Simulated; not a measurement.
# Pb2O4CeSe, revPBE: a self-consistent calculation at fixed positions

Program: an electronic-structure code (development build), plane waves with its own PAW datasets. The cell is a stack of two films. It was generated, and needn't be a real material.

## Input

Lengths are in Å, energies in eV and positions fractional. Keys for the starting density, mixing and convergence are left out.

```yaml
crystal:
  lattice:
    - [4.014754, 0.009037, 0.000966]
    - [1.999551, -3.485272, 0.010275]
    - [0.002507, -0.029343, 10.47302]
  atoms:
    - { symbol: Pb, position: [0.904186, 0.52171, 0.042945] }
    - { symbol: Pb, position: [0.207716, 0.844396, 0.318243] }
    - { symbol: O, position: [0.276179, 0.814849, 0.113696] }
    - { symbol: O, position: [0.536585, 0.185082, 0.389904] }
    - { symbol: O, position: [0.900321, 0.51137, 0.252387] }
    - { symbol: O, position: [0.242994, 0.831945, 0.517196] }
    - { symbol: Ce, position: [0.365553, 0.989368, 0.703607] }
    - { symbol: Se, position: [0.095784, 0.637273, 0.869365] }
kpoints:
  mp_grid: { grid: [5, 5, 2], shift: [0.5, 0.0, 0.0] }
magnetization:
  spin_polarized: false
scf:
  occupations: { method: fermi_dirac }
  lower_state_search: "off"
hamiltonian:
  pseudopotentials: { kind: paw }
  xc: revpbe
basis:
  ecutwfc: 420
```

## Result

- Free energy: -38158.1211 eV per cell, -4769.7651 eV per atom (its zero depends on the PAW datasets)
- Energy extrapolated to zero smearing: -38157.9804 eV per cell
- Valence electrons: 80
- k-points at the start of the run: 26
- Spin: not polarised

Electrons near each atom are the smooth valence density's integral over a sphere (radii in Å: Pb 1.40, O 0.95, Ce 1.40, Se 1.40). The spheres may overlap, only waves up to 11 Å⁻¹ are summed, and the values aren't ionic charges.

| Atom | Electrons |
|---|---|
| Pb 1 | 12.37 |
| Pb 2 | 11.95 |
| O 3 | 5.60 |
| O 4 | 5.45 |
| O 5 | 5.57 |
| O 6 | 5.58 |
| Ce 7 | 9.44 |
| Se 8 | 15.67 |

Long-wave Fourier components of the smooth valence density, as its integral over the cell times exp(-iG·r), in electrons:

| h k l | d, Å | Re | Im |
|---|---|---|---|
| 0 0 1 | 10.473 | 8.43 | -6.63 |
| 0 0 2 | 5.236 | -4.04 | 11.0 |
| 0 0 3 | 3.491 | 4.23 | -1.93 |
| 0 1 0 | 3.490 | -4.32 | 22.3 |
| 1 0 0 | 3.487 | 13.9 | -20.2 |
| 1 1 0 | 3.473 | -0.81 | -1.86 |
| 0 1 1 | 3.316 | -19.2 | 6.89 |
| 1 0 -1 | 3.311 | 12.2 | 5.18 |
| 1 0 1 | 3.306 | 19.6 | 4.20 |
| 0 1 -1 | 3.305 | -18.2 | 6.53 |
| 1 1 1 | 3.300 | -19.4 | -3.44 |
| 1 1 -1 | 3.294 | -1.88 | 9.77 |
| 0 1 2 | 2.912 | -8.00 | -3.96 |
| 1 0 -2 | 2.905 | -3.71 | -1.41 |

This state isn't known to be the ground state.
